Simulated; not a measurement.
# CsS10Ba2Re3, a composed functional: a self-consistent calculation at fixed positions

Program: an electronic-structure code (development build), plane waves with its own PAW datasets. The cell is a known structure type with other elements put in, at an estimated volume. It was generated, and needn't be a real material.

## Input

Lengths are in Å, energies in eV and positions fractional. Keys for the starting density, mixing and convergence are left out.

```yaml
crystal:
  lattice:
    - [4.579131, 0.0, 0.0]
    - [0.0, 4.579131, 0.0]
    - [0.0, 0.0, 17.939747]
  atoms:
    - { symbol: Cs, position: [0.5, 0.5, 0.5] }
    - { symbol: S, position: [0.0, 0.0, 0.402] }
    - { symbol: S, position: [0.0, 0.0, 0.598] }
    - { symbol: S, position: [0.0, 0.5, 0.268] }
    - { symbol: S, position: [0.5, 0.0, 0.268] }
    - { symbol: S, position: [0.0, 0.5, 0.732] }
    - { symbol: S, position: [0.5, 0.0, 0.732] }
    - { symbol: Ba, position: [0.5, 0.5, 0.1437] }
    - { symbol: Ba, position: [0.5, 0.5, 0.8563] }
    - { symbol: Re, position: [0.0, 0.0, 0.2908] }
    - { symbol: Re, position: [0.0, 0.0, 0.7092] }
    - { symbol: S, position: [0.0, 0.0, 0.122] }
    - { symbol: S, position: [0.0, 0.0, 0.878] }
    - { symbol: S, position: [0.0, 0.5, 0.0] }
    - { symbol: S, position: [0.5, 0.0, 0.0] }
    - { symbol: Re, position: [0.0, 0.0, 0.0] }
kpoints:
  mp_grid: { grid: [4, 4, 1], shift: [0.5, 0.5, 0.0] }
magnetization:
  spin_polarized: false
scf:
  occupations: { method: fermi_dirac, width: 0.1223 }
  lower_state_search: "off"
hamiltonian:
  pseudopotentials: { kind: paw }
  xc: { exchange: r2scan, correlation: pbesol }
basis:
  ecutwfc: 500
```

## Result

- Free energy: -59422.5624 eV per cell, -3713.9101 eV per atom (its zero depends on the PAW datasets)
- Energy extrapolated to zero smearing: -59422.2011 eV per cell
- Valence electrons: 134
- k-points at the start of the run: 3
- Spin: not polarised

Electrons near each atom are the smooth valence density's integral over a sphere (radii in Å: Cs 1.40, S 1.32, Ba 1.40, Re 1.40). The spheres may overlap, only waves up to 11 Å⁻¹ are summed, and the values aren't ionic charges.

| Atom | Electrons |
|---|---|
| Cs 1 | 6.68 |
| S 2 | 5.74 |
| S 3 | 5.74 |
| S 4 | 5.60 |
| S 5 | 5.60 |
| S 6 | 5.60 |
| S 7 | 5.60 |
| Ba 8 | 7.35 |
| Ba 9 | 7.35 |
| Re 10 | 14.12 |
| Re 11 | 14.12 |
| S 12 | 5.64 |
| S 13 | 5.64 |
| S 14 | 5.68 |
| S 15 | 5.68 |
| Re 16 | 14.23 |

Long-wave Fourier components of the smooth valence density, as its integral over the cell times exp(-iG·r), in electrons:

| h k l | d, Å | Re | Im |
|---|---|---|---|
| 0 0 1 | 17.940 | 18.5 | 0.00 |
| 0 0 2 | 8.970 | -13.0 | 0.00 |
| 0 0 3 | 5.980 | 22.9 | 0.00 |
| 0 1 0 | 4.579 | 33.5 | 0.00 |
| 1 0 0 | 4.579 | 33.5 | 0.00 |
| 0 0 4 | 4.485 | 25.7 | 0.00 |
| 0 1 1 | 4.437 | 2.74 | 0.00 |
| 0 1 -1 | 4.437 | 2.74 | 0.00 |
| 1 0 1 | 4.437 | 2.74 | 0.00 |
| 1 0 -1 | 4.437 | 2.74 | 0.00 |
| 0 1 2 | 4.078 | -7.07 | 0.00 |
| 0 1 -2 | 4.078 | -7.07 | 0.00 |
| 1 0 2 | 4.078 | -7.07 | 0.00 |
| 1 0 -2 | 4.078 | -7.07 | 0.00 |

This state isn't known to be the ground state.
